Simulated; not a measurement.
# Cr2O4, r2SCAN: a self-consistent calculation at fixed positions

Program: an electronic-structure code (development build), plane waves with its own PAW datasets. The cell is a known structure type with other elements put in, at an estimated volume. It was generated, and needn't be a real material.

## Input

Lengths are in Å, energies in eV and positions fractional. Keys for the starting density, mixing and convergence are left out.

```yaml
crystal:
  lattice:
    - [4.51162994, 0.0, 0.0]
    - [0.0, 4.51162994, 0.0]
    - [0.0, 0.0, 2.96572751]
  atoms:
    - { symbol: Cr, position: [0.0, 0.0, 0.0], spin: 2.0 }
    - { symbol: Cr, position: [0.5, 0.5, 0.5], spin: 2.0 }
    - { symbol: O, position: [0.304, 0.304, 0.0] }
    - { symbol: O, position: [0.696, 0.696, 0.0] }
    - { symbol: O, position: [0.804, 0.196, 0.5] }
    - { symbol: O, position: [0.196, 0.804, 0.5] }
kpoints:
  mp_grid: { grid: [4, 4, 6], shift: [0.0, 0.0, 0.5] }
magnetization:
  spin_polarized: true
scf:
  occupations: { method: gaussian, width: 0.0986 }
hamiltonian:
  pseudopotentials: { kind: paw }
  xc: r2scan
basis:
  ecutwfc: 500
```

## Result

- Free energy: -9042.2888 eV per cell, -1507.0481 eV per atom (its zero depends on the PAW datasets)
- Energy extrapolated to zero smearing: -9042.2858 eV per cell
- Valence electrons: 52
- k-points at the start of the run: 18
- Spin: collinear
- Total spin moment of the cell: about 4.0 μB

Electrons near each atom are the smooth valence density's integral over a sphere (radii in Å: Cr 1.40, O 0.95). The spheres may overlap, only waves up to 11 Å⁻¹ are summed, and the values aren't ionic charges. The spin moments are the program's own, from other spheres that don't overlap.

| Atom | Electrons | Spin moment, μB |
|---|---|---|
| Cr 1 | 14.28 | 1.93 |
| Cr 2 | 14.28 | 1.93 |
| O 3 | 5.72 | -0.15 |
| O 4 | 5.72 | -0.15 |
| O 5 | 5.72 | -0.15 |
| O 6 | 5.72 | -0.15 |

Long-wave Fourier components of the smooth valence density, as its integral over the cell times exp(-iG·r), in electrons:

| h k l | d, Å | Re | Im |
|---|---|---|---|
| 1 1 0 | 3.190 | 21.0 | 0.00 |
| 1 -1 0 | 3.190 | 21.0 | 0.00 |
| 0 1 1 | 2.478 | 10.8 | 0.00 |
| 0 1 -1 | 2.478 | 10.8 | 0.00 |
| 1 0 1 | 2.478 | 10.8 | 0.00 |
| 1 0 -1 | 2.478 | 10.8 | 0.00 |
| 0 2 0 | 2.256 | 3.95 | 0.00 |
| 2 0 0 | 2.256 | 3.95 | 0.00 |
| 1 1 1 | 2.172 | -11.9 | 0.00 |
| 1 1 -1 | 2.172 | -11.9 | 0.00 |
| 1 -1 1 | 2.172 | 11.9 | 0.00 |
| 1 -1 -1 | 2.172 | 11.9 | 0.00 |
| 1 2 0 | 2.018 | 7.29 | 0.00 |
| 1 -2 0 | 2.018 | -7.29 | 0.00 |

This state isn't known to be the ground state.
